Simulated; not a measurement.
# Li2InAu, PBE: a self-consistent calculation at fixed positions

Program: an electronic-structure code (development build), plane waves with its own PAW datasets. The cell is a crystal's, with a point defect. It was generated, and needn't be a real material.

## Input

Lengths are in Å, energies in eV and positions fractional. Keys for the starting density, mixing and convergence are left out.

```yaml
crystal:
  lattice:
    - [-0.003288, 3.348282, 3.348156]
    - [3.343722, -0.000404, 3.345272]
    - [3.341267, 3.342942, 0.002052]
  atoms:
    - { symbol: Li, position: [0.965701, 0.997486, 0.973123] }
    - { symbol: In, position: [0.287149, 0.231634, 0.244022] }
    - { symbol: Au, position: [0.770416, 0.737831, 0.727674] }
    - { symbol: Li, position: [0.593631, 0.510219, 0.431696] }
kpoints:
  mp_grid: { grid: [5, 5, 5], shift: [0.5, 0.0, 0.5] }
magnetization:
  spin_polarized: false
scf:
  occupations: { method: fermi_dirac }
  lower_state_search: "off"
hamiltonian:
  pseudopotentials: { kind: paw }
  xc: pbe
basis:
  ecutwfc: 420
```

## Result

- Free energy: -19158.0501 eV per cell, -4789.5125 eV per atom (its zero depends on the PAW datasets)
- Energy extrapolated to zero smearing: -19158.0345 eV per cell
- Valence electrons: 38
- k-points at the start of the run: 63
- Spin: not polarised

Electrons near each atom are the smooth valence density's integral over a sphere (radii in Å: Li 1.40, In 1.40, Au 1.40). The spheres may overlap, only waves up to 11 Å⁻¹ are summed, and the values aren't ionic charges.

| Atom | Electrons |
|---|---|
| Li 1 | 2.77 |
| In 2 | 11.39 |
| Au 3 | 17.74 |
| Li 4 | 2.78 |

Long-wave Fourier components of the smooth valence density, as its integral over the cell times exp(-iG·r), in electrons:

| h k l | d, Å | Re | Im |
|---|---|---|---|
| 1 0 0 | 3.867 | 0.01 | 6.78 |
| 0 1 0 | 3.863 | -0.02 | 5.18 |
| 1 1 1 | 3.862 | 1.85 | -3.64 |
| 0 0 1 | 3.859 | -1.45 | 4.31 |
| 1 0 1 | 3.346 | -17.1 | 1.89 |
| 1 1 0 | 3.346 | -17.5 | 0.88 |
| 0 1 1 | 3.344 | -16.9 | -2.94 |
| 2 1 1 | 2.368 | 17.0 | -2.41 |
| 1 -1 0 | 2.367 | 17.3 | -4.33 |
| 1 0 -1 | 2.365 | 16.8 | -5.26 |
| 1 2 1 | 2.365 | 17.8 | 1.88 |
| 0 1 -1 | 2.364 | 17.9 | -1.12 |
| 1 1 2 | 2.363 | 17.6 | 2.98 |
| 2 0 1 | 2.019 | 1.30 | -0.86 |

This state isn't known to be the ground state.
